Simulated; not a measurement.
# O6Ba2YRe, a composed functional: a self-consistent calculation at fixed positions

Program: an electronic-structure code (development build), plane waves with its own PAW datasets. The cell is a known structure type with other elements put in, at an estimated volume. It was generated, and needn't be a real material.

## Input

Lengths are in Å, energies in eV and positions fractional. Keys for the starting density, mixing and convergence are left out.

```yaml
crystal:
  lattice:
    - [0.0, 4.242795, 4.242795]
    - [4.242795, 0.0, 4.242795]
    - [4.242795, 4.242795, 0.0]
  atoms:
    - { symbol: O, position: [0.7343, 0.2657, 0.2657] }
    - { symbol: O, position: [0.2657, 0.7343, 0.2657] }
    - { symbol: O, position: [0.2657, 0.7343, 0.7343] }
    - { symbol: O, position: [0.7343, 0.2657, 0.7343] }
    - { symbol: O, position: [0.2657, 0.2657, 0.7343] }
    - { symbol: O, position: [0.7343, 0.7343, 0.2657] }
    - { symbol: Ba, position: [0.25, 0.25, 0.25] }
    - { symbol: Ba, position: [0.75, 0.75, 0.75] }
    - { symbol: "Y", position: [0.0, 0.0, 0.0] }
    - { symbol: Re, position: [0.5, 0.5, 0.5] }
kpoints:
  mp_grid: { grid: [4, 4, 4], shift: [0.0, 0.0, 0.0] }
magnetization:
  spin_polarized: false
scf:
  occupations: { method: fermi_dirac }
  lower_state_search: "off"
hamiltonian:
  pseudopotentials: { kind: paw }
  xc: { exchange: r2scan, correlation: pbesol }
basis:
  ecutwfc: 500
```

## Result

- Free energy: -30142.5707 eV per cell, -3014.2571 eV per atom (its zero depends on the PAW datasets)
- Energy extrapolated to zero smearing: -30142.4750 eV per cell
- Valence electrons: 82
- k-points at the start of the run: 8
- Spin: not polarised

Electrons near each atom are the smooth valence density's integral over a sphere (radii in Å: O 0.95, Ba 1.40, Y 1.40, Re 1.40). The spheres may overlap, only waves up to 11 Å⁻¹ are summed, and the values aren't ionic charges.

| Atom | Electrons |
|---|---|
| O 1 | 5.75 |
| O 2 | 5.75 |
| O 3 | 5.75 |
| O 4 | 5.75 |
| O 5 | 5.75 |
| O 6 | 5.75 |
| Ba 7 | 7.33 |
| Ba 8 | 7.33 |
| Y 9 | 9.07 |
| Re 10 | 14.13 |

Long-wave Fourier components of the smooth valence density, as its integral over the cell times exp(-iG·r), in electrons:

| h k l | d, Å | Re | Im |
|---|---|---|---|
| 0 0 1 | 4.899 | -6.81 | 0.00 |
| 0 1 0 | 4.899 | -6.81 | 0.00 |
| 1 0 0 | 4.899 | -6.81 | 0.00 |
| 1 1 1 | 4.899 | -6.81 | 0.00 |
| 0 1 1 | 4.243 | 17.6 | 0.00 |
| 1 0 1 | 4.243 | 17.6 | 0.00 |
| 1 1 0 | 4.243 | 17.6 | 0.00 |
| 0 1 -1 | 3.000 | 11.3 | 0.00 |
| 1 0 -1 | 3.000 | 11.3 | 0.00 |
| 1 1 2 | 3.000 | 11.3 | 0.00 |
| 1 2 1 | 3.000 | 11.3 | 0.00 |
| 1 -1 0 | 3.000 | 11.3 | 0.00 |
| 2 1 1 | 3.000 | 11.3 | 0.00 |
| 0 1 2 | 2.558 | -1.58 | 0.00 |

This state isn't known to be the ground state.
